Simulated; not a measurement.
# Zn2P2Ca, PBE: a self-consistent calculation at fixed positions

Program: an electronic-structure code (development build), plane waves with its own PAW datasets. The cell matches entry 7221217 of the Crystallography Open Database, at 0.973 times its volume per atom.

## Input

Lengths are in Å, energies in eV and positions fractional. Keys for the starting density, mixing and convergence are left out.

```yaml
crystal:
  lattice:
    - [2.000515, 3.464992, 0.0]
    - [-2.000515, 3.464992, 0.0]
    - [0.0, 0.0, 6.773411]
  atoms:
    - { symbol: Zn, position: [0.3333, 0.3334, 0.6318], spin: 0.2 }
    - { symbol: Zn, position: [0.6667, 0.6666, 0.3682], spin: 0.2 }
    - { symbol: P, position: [0.3333, 0.3334, 0.2606], spin: 0.2 }
    - { symbol: P, position: [0.6667, 0.6666, 0.7394], spin: 0.2 }
    - { symbol: Ca, position: [0.0, 0.0, 0.0], spin: 0.2 }
kpoints:
  mp_grid: { grid: [5, 5, 3], shift: [0.0, 0.0, 0.0] }
magnetization:
  spin_polarized: true
scf:
  occupations: { method: fermi_dirac, width: 0.048 }
hamiltonian:
  pseudopotentials: { kind: paw }
  xc: pbe
basis:
  ecutwfc: 420
total_charge: 1.0
```

## Result

- Free energy: -9977.7563 eV per cell, -1995.5513 eV per atom (its zero depends on the PAW datasets)
- Energy extrapolated to zero smearing: -9977.7449 eV per cell
- Valence electrons: 43
- k-points at the start of the run: 24
- Spin: collinear, with every site's spin moment under 0.01 μB

Electrons near each atom are the smooth valence density's integral over a sphere (radii in Å: Zn 1.40, P 1.39, Ca 1.40). The spheres may overlap, only waves up to 11 Å⁻¹ are summed, and the values aren't ionic charges.

| Atom | Electrons |
|---|---|
| Zn 1 | 11.25 |
| Zn 2 | 11.25 |
| P 3 | 4.48 |
| P 4 | 4.48 |
| Ca 5 | 8.39 |

Long-wave Fourier components of the smooth valence density, as its integral over the cell times exp(-iG·r), in electrons:

| h k l | d, Å | Re | Im |
|---|---|---|---|
| 0 0 1 | 6.773 | -6.83 | 0.00 |
| 0 1 0 | 3.465 | -5.12 | 0.00 |
| 1 0 0 | 3.465 | -5.11 | 0.00 |
| 1 1 0 | 3.465 | -5.11 | 0.00 |
| 0 0 2 | 3.387 | 0.16 | 0.00 |
| 0 1 1 | 3.085 | 19.2 | 0.00 |
| 0 1 -1 | 3.085 | 3.98 | 0.00 |
| 1 0 1 | 3.085 | 19.2 | 0.00 |
| 1 0 -1 | 3.085 | 3.98 | 0.00 |
| 1 1 1 | 3.085 | 3.98 | 0.00 |
| 1 1 -1 | 3.085 | 19.2 | 0.00 |
| 0 1 2 | 2.422 | -6.35 | 0.00 |
| 0 1 -2 | 2.422 | 18.7 | 0.00 |
| 1 0 2 | 2.422 | -6.35 | 0.00 |

This state isn't known to be the ground state.
